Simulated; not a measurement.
# O8La4AuLi, a composed functional: a self-consistent calculation at fixed positions

Program: an electronic-structure code (development build), plane waves with its own PAW datasets. The cell is disordered. It was generated, and needn't be a real material.

## Input

Lengths are in Å, energies in eV and positions fractional. Keys for the starting density, mixing and convergence are left out.

```yaml
crystal:
  lattice:
    - [5.691724, 0.659577, 0.273433]
    - [0.166463, 6.205104, -0.342014]
    - [-0.451007, -0.420334, 6.258004]
  atoms:
    - { symbol: O, position: [0.92006, 0.902614, 0.913031] }
    - { symbol: O, position: [0.767565, 0.164401, 0.696488] }
    - { symbol: O, position: [0.420168, 0.86742, 0.259373] }
    - { symbol: O, position: [0.404402, 0.583978, 0.133949] }
    - { symbol: La, position: [0.616887, 0.649502, 0.553804] }
    - { symbol: La, position: [0.977638, 0.93685, 0.328934] }
    - { symbol: La, position: [0.140411, 0.42477, 0.371376] }
    - { symbol: La, position: [0.545567, 0.152004, 0.039809] }
    - { symbol: Au, position: [0.35109, 0.081058, 0.613649] }
    - { symbol: O, position: [0.589673, 0.640941, 0.953997] }
    - { symbol: O, position: [0.435398, 0.388351, 0.746522] }
    - { symbol: O, position: [0.585739, 0.2424, 0.453283] }
    - { symbol: O, position: [0.885118, 0.633566, 0.885026] }
    - { symbol: Li, position: [0.048984, 0.312017, 0.852799] }
kpoints:
  mp_grid: { grid: [3, 3, 3], shift: [0.5, 0.5, 0.0] }
magnetization:
  spin_polarized: false
scf:
  occupations: { method: cold, width: 0.0674 }
  lower_state_search: "off"
hamiltonian:
  pseudopotentials: { kind: paw }
  xc: { exchange: { rpbe: 0.79, b88: 0.21 }, correlation: pbe }
basis:
  ecutwfc: 420
```

## Result

- Free energy: -42967.0242 eV per cell, -3069.0732 eV per atom (its zero depends on the PAW datasets)
- Energy extrapolated to zero smearing: -42967.0275 eV per cell
- Valence electrons: 114
- k-points at the start of the run: 14
- Spin: not polarised

Electrons near each atom are the smooth valence density's integral over a sphere (radii in Å: O 0.95, La 1.40, Au 1.40, Li 1.40). The spheres may overlap, only waves up to 11 Å⁻¹ are summed, and the values aren't ionic charges.

| Atom | Electrons |
|---|---|
| O 1 | 5.44 |
| O 2 | 5.46 |
| O 3 | 5.52 |
| O 4 | 5.49 |
| La 5 | 8.31 |
| La 6 | 8.31 |
| La 7 | 8.39 |
| La 8 | 8.27 |
| Au 9 | 18.16 |
| O 10 | 5.44 |
| O 11 | 5.56 |
| O 12 | 5.58 |
| O 13 | 5.46 |
| Li 14 | 2.93 |

Long-wave Fourier components of the smooth valence density, as the integral over the cell of the density times exp(-iG·r), in electrons:

| h k l | d, Å | Re | Im |
|---|---|---|---|
| 0 0 1 | 6.240 | -10.3 | 8.24 |
| 0 1 0 | 6.112 | 9.05 | -6.52 |
| 1 0 0 | 5.680 | -22.4 | -1.94 |
| 0 1 -1 | 4.655 | -18.4 | 10.5 |
| 1 1 0 | 4.475 | -6.65 | 4.69 |
| 1 0 -1 | 4.231 | 11.2 | 14.4 |
| 1 0 1 | 4.170 | -1.48 | 6.63 |
| 0 1 1 | 4.125 | 1.60 | 14.3 |
| 1 -1 0 | 3.905 | 8.69 | -10.6 |
| 1 1 -1 | 3.821 | 5.72 | 14.3 |
| 1 1 1 | 3.476 | 7.51 | -2.22 |
| 1 -1 1 | 3.414 | 18.1 | 13.9 |
| 1 -1 -1 | 3.215 | -7.57 | 1.29 |
| 0 0 2 | 3.120 | 2.52 | -0.31 |

This state isn't known to be the ground state.
